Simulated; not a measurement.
# MoC5O5, r2SCAN: a self-consistent calculation at fixed positions

Program: an electronic-structure code (development build), plane waves with its own PAW datasets. The system is an isolated atom, molecule or cluster in a periodic box.

## Input

Lengths are in Å, energies in eV and positions fractional. Keys for the starting density, mixing and convergence are left out.

```yaml
crystal:
  lattice:
    - [13.240826, 0.0, 0.0]
    - [0.0, 12.891581, 0.0]
    - [0.0, 0.0, 13.954882]
  atoms:
    - { symbol: Mo, position: [0.515576224, 0.552569143, 0.498489534] }
    - { symbol: C, position: [0.539235158, 0.386695506, 0.530872384] }
    - { symbol: O, position: [0.549770678, 0.301802076, 0.547726304] }
    - { symbol: C, position: [0.638098911, 0.647434562, 0.438207399] }
    - { symbol: O, position: [0.706158369, 0.698197924, 0.405884792] }
    - { symbol: C, position: [0.373609213, 0.638184224, 0.529512219] }
    - { symbol: O, position: [0.293841631, 0.666431041, 0.549803456] }
    - { symbol: C, position: [0.57291126, 0.597577781, 0.644254311] }
    - { symbol: O, position: [0.595374714, 0.612561874, 0.721193922] }
    - { symbol: C, position: [0.465568203, 0.517113645, 0.357977615] }
    - { symbol: O, position: [0.433773627, 0.497140488, 0.278806078] }
kpoints:
  mp_grid: { grid: [1, 1, 1], shift: [0.0, 0.0, 0.0] }
magnetization:
  spin_polarized: false
scf:
  occupations: { method: methfessel_paxton, width: 0.0701 }
  lower_state_search: "off"
hamiltonian:
  pseudopotentials: { kind: paw }
  xc: r2scan
basis:
  ecutwfc: 500
```

## Result

- Free energy: -9060.0383 eV per cell, -823.6398 eV per atom (its zero depends on the PAW datasets)
- Energy extrapolated to zero smearing: -9060.0385 eV per cell
- Valence electrons: 64
- k-points at the start of the run: 1
- Spin: not polarised

Electrons near each atom are the smooth valence density's integral over a sphere (radii in Å: Mo 1.40, C 1.06, O 0.95). The spheres may overlap, only waves up to 11 Å⁻¹ are summed, and the values aren't ionic charges.

| Atom | Electrons |
|---|---|
| Mo 1 | 12.68 |
| C 2 | 4.87 |
| O 3 | 6.02 |
| C 4 | 4.48 |
| O 5 | 5.90 |
| C 6 | 4.74 |
| O 7 | 5.98 |
| C 8 | 4.84 |
| O 9 | 6.02 |
| C 10 | 4.49 |
| O 11 | 5.88 |

Long-wave Fourier components of the smooth valence density, as its integral over the cell times exp(-iG·r), in electrons:

| h k l | d, Å | Re | Im |
|---|---|---|---|
| 0 0 1 | 13.955 | -47.8 | 0.01 |
| 1 0 0 | 13.241 | -48.6 | 6.15 |
| 0 1 0 | 12.892 | -44.5 | 19.5 |
| 1 0 1 | 9.605 | 33.8 | -4.53 |
| 1 0 -1 | 9.605 | 37.3 | -3.41 |
| 0 1 1 | 9.469 | 30.6 | -12.3 |
| 0 1 -1 | 9.469 | 32.5 | -15.4 |
| 1 1 0 | 9.237 | 34.5 | -10.9 |
| 1 -1 0 | 9.237 | 38.3 | 6.61 |
| 1 1 1 | 7.702 | -21.0 | 8.18 |
| 1 1 -1 | 7.702 | -31.8 | 4.78 |
| 1 -1 1 | 7.702 | -22.2 | -8.65 |
| 1 -1 -1 | 7.702 | -26.9 | 1.60 |
| 0 0 2 | 6.977 | 20.5 | -0.99 |

This state isn't known to be the ground state.
